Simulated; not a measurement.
# Si2Fe2Yb, a composed functional: a self-consistent calculation at fixed positions

Program: an electronic-structure code (development build), plane waves with its own PAW datasets. The cell is a known structure type with other elements put in, at an estimated volume. It was generated, and needn't be a real material.

## Input

Lengths are in Å, energies in eV and positions fractional. Keys for the starting density, mixing and convergence are left out.

```yaml
crystal:
  lattice:
    - [0.0, 3.80322491, 0.0]
    - [3.80322491, 0.0, 0.0]
    - [1.90161246, 1.90161246, -5.08156931]
  atoms:
    - { symbol: Si, position: [0.375, 0.375, 0.25] }
    - { symbol: Si, position: [0.625, 0.625, 0.75] }
    - { symbol: Fe, position: [0.75, 0.25, 0.5] }
    - { symbol: Fe, position: [0.25, 0.75, 0.5] }
    - { symbol: Yb, position: [0.0, 0.0, 0.0] }
kpoints:
  mp_grid: { grid: [3, 3, 2], shift: [0, 0, 0] }
magnetization:
  spin_polarized: false
scf:
  occupations: { method: fermi_dirac }
hamiltonian:
  pseudopotentials: { kind: paw }
  xc:
    exchange: pbe
    correlation: pbe
    exx: { coeff: 0.342, omega: 0.177 }
basis:
  ecutwfc: 420
```

## Result

The hybrid ran on the mesh above. Its free energy and density were then corrected to a 5×5×4 mesh, by adding the change that a PBE run showed between the two meshes.

- Free energy: -24021.9448 eV per cell, -4804.3890 eV per atom (its zero depends on the PAW datasets)
- Valence electrons: 64
- k-points at the start of the run: 8
- Spin: not polarised

Electrons near each atom are the smooth valence density's integral over a sphere (radii in Å: Si 1.40, Fe 1.40, Yb 1.40). The spheres may overlap, only waves up to 11 Å⁻¹ are summed, and the values aren't ionic charges.

| Atom | Electrons |
|---|---|
| Si 1 | 3.91 |
| Si 2 | 3.91 |
| Fe 3 | 16.22 |
| Fe 4 | 16.22 |
| Yb 5 | 22.24 |

Long-wave Fourier components of the smooth valence density, as its integral over the cell times exp(-iG·r), in electrons:

| h k l | d, Å | Re | Im |
|---|---|---|---|
| 0 0 1 | 5.082 | -7.75 | 0.00 |
| 0 1 0 | 3.562 | 15.8 | 0.00 |
| 0 1 1 | 3.562 | 15.8 | 0.00 |
| 1 0 0 | 3.562 | 15.8 | 0.00 |
| 1 0 1 | 3.562 | 15.8 | 0.00 |
| 1 1 1 | 2.689 | -4.44 | 0.00 |
| 1 -1 0 | 2.689 | -4.41 | 0.00 |
| 0 0 2 | 2.541 | 34.1 | 0.00 |
| 0 1 2 | 2.530 | 15.6 | 0.00 |
| 0 1 -1 | 2.530 | 15.6 | 0.00 |
| 1 0 2 | 2.530 | 15.6 | 0.00 |
| 1 0 -1 | 2.530 | 15.6 | 0.00 |
| 1 1 0 | 2.377 | 33.7 | 0.00 |
| 1 1 2 | 2.377 | 33.6 | 0.00 |

A later search on this cell and these settings reached a state 18 meV per atom lower, so the state above isn't the ground state.
